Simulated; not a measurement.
# BeCo, PBEsol: a self-consistent calculation at fixed positions

Program: an electronic-structure code (development build), plane waves with its own PAW datasets. The cell is strained, with displaced atoms. It was generated, and needn't be a real material.

## Input

Lengths are in Å, energies in eV and positions fractional. Keys for the starting density, mixing and convergence are left out.

```yaml
crystal:
  lattice:
    - [2.574265, 0.006055, 0.001793]
    - [0.006055, 2.563925, -0.001923]
    - [0.001793, -0.001923, 2.568749]
  atoms:
    - { symbol: Be, position: [0.046842, 0.983786, 0.00501] }
    - { symbol: Co, position: [0.503105, 0.49973, 0.513873] }
kpoints:
  mp_grid: { grid: [7, 7, 7], shift: [0.0, 0.0, 0.5] }
magnetization:
  spin_polarized: false
scf:
  occupations: { method: cold, width: 0.0195 }
  lower_state_search: "off"
hamiltonian:
  pseudopotentials: { kind: paw }
  xc: pbesol
basis:
  ecutwfc: 420
```

## Result

- Free energy: -5183.9226 eV per cell, -2591.9613 eV per atom (its zero depends on the PAW datasets)
- Energy extrapolated to zero smearing: -5183.9225 eV per cell
- Valence electrons: 19
- k-points at the start of the run: 172
- Spin: not polarised

Electrons near each atom are the smooth valence density's integral over a sphere (radii in Å: Be 1.31, Co 1.39). The spheres may overlap, only waves up to 11 Å⁻¹ are summed, and the values aren't ionic charges.

| Atom | Electrons |
|---|---|
| Be 1 | 2.81 |
| Co 2 | 17.34 |

Long-wave Fourier components of the smooth valence density, as its integral over the cell times exp(-iG·r), in electrons:

| h k l | d, Å | Re | Im |
|---|---|---|---|
| 1 0 0 | 2.574 | -11.2 | 0.08 |
| 0 0 1 | 2.569 | -11.1 | 1.00 |
| 0 1 0 | 2.564 | -11.1 | 0.03 |
| 1 1 0 | 1.821 | 8.73 | -0.16 |
| 1 0 1 | 1.820 | 8.66 | -0.93 |
| 1 0 -1 | 1.817 | 8.67 | 0.58 |
| 0 1 -1 | 1.816 | 8.66 | 0.77 |
| 0 1 1 | 1.813 | 8.65 | -0.74 |
| 1 -1 0 | 1.812 | 8.67 | -0.19 |
| 1 1 -1 | 1.486 | -7.04 | -0.47 |
| 1 1 1 | 1.486 | -7.01 | 0.75 |
| 1 -1 1 | 1.482 | -6.99 | 0.78 |
| 1 -1 -1 | 1.479 | -7.00 | -0.43 |
| 2 0 0 | 1.287 | 5.62 | -0.19 |

This state isn't known to be the ground state.
